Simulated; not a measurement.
# Ba2Ti2O6, r2SCAN: a self-consistent calculation at fixed positions

Program: an electronic-structure code (development build), plane waves with its own PAW datasets. The cell matches entry 9016152 of the Crystallography Open Database, at 1.010 times its volume per atom.

## Input

Lengths are in Å, energies in eV and positions fractional. Keys for the starting density, mixing and convergence are left out.

```yaml
crystal:
  lattice:
    - [4.02896546, 4.01751746, 0.0]
    - [4.00610958, -4.01751746, 0.0]
    - [0.01142794, 0.01139784, 4.01750742]
  atoms:
    - { symbol: Ba, position: [0.0, 0.0, 0.0] }
    - { symbol: Ba, position: [0.5, 0.5, 0.0] }
    - { symbol: Ti, position: [0.4845, 0.0, 0.4845] }
    - { symbol: Ti, position: [0.9845, 0.5, 0.4845] }
    - { symbol: O, position: [0.0086, 0.5, 0.0175] }
    - { symbol: O, position: [0.5086, 0.0, 0.0175] }
    - { symbol: O, position: [0.26305, 0.75445, 0.5086] }
    - { symbol: O, position: [0.76305, 0.25445, 0.5086] }
    - { symbol: O, position: [0.26305, 0.24555, 0.5086] }
    - { symbol: O, position: [0.76305, 0.74555, 0.5086] }
kpoints:
  mp_grid: { grid: [3, 3, 5], shift: [0.0, 0.5, 0.5] }
magnetization:
  spin_polarized: false
scf:
  occupations: { method: fermi_dirac, width: 0.0166 }
hamiltonian:
  pseudopotentials: { kind: paw }
  xc: r2scan
basis:
  ecutwfc: 500
```

## Result

- Free energy: -20367.6691 eV per cell, -2036.7669 eV per atom (its zero depends on the PAW datasets)
- Energy extrapolated to zero smearing: -20367.6691 eV per cell
- Valence electrons: 80
- k-points at the start of the run: 16
- Spin: not polarised

Electrons near each atom are the smooth valence density's integral over a sphere (radii in Å: Ba 1.40, Ti 1.40, O 0.95). The spheres may overlap, only waves up to 11 Å⁻¹ are summed, and the values aren't ionic charges.

| Atom | Electrons |
|---|---|
| Ba 1 | 7.43 |
| Ba 2 | 7.43 |
| Ti 3 | 11.83 |
| Ti 4 | 11.83 |
| O 5 | 5.75 |
| O 6 | 5.75 |
| O 7 | 5.75 |
| O 8 | 5.75 |
| O 9 | 5.75 |
| O 10 | 5.75 |

Long-wave Fourier components of the smooth valence density, as its integral over the cell times exp(-iG·r), in electrons:

| h k l | d, Å | Re | Im |
|---|---|---|---|
| 0 0 1 | 4.018 | -17.0 | -1.74 |
| 1 1 0 | 4.018 | -17.0 | -1.74 |
| 1 -1 0 | 4.018 | -17.0 | -1.74 |
| 1 1 1 | 2.845 | 11.0 | 4.68 |
| 1 -1 1 | 2.845 | 11.0 | 4.68 |
| 2 0 0 | 2.845 | 11.0 | 4.68 |
| 1 1 -1 | 2.837 | 11.0 | 0.00 |
| 1 -1 -1 | 2.837 | 11.0 | 0.00 |
| 0 2 0 | 2.837 | 11.0 | 0.00 |
| 2 0 1 | 2.326 | 14.3 | -8.19 |
| 0 2 1 | 2.317 | 14.2 | -2.74 |
| 0 2 -1 | 2.317 | 14.2 | 2.74 |
| 2 0 -1 | 2.317 | 14.2 | -2.74 |
| 0 0 2 | 2.009 | 29.5 | -0.87 |

This state isn't known to be the ground state.
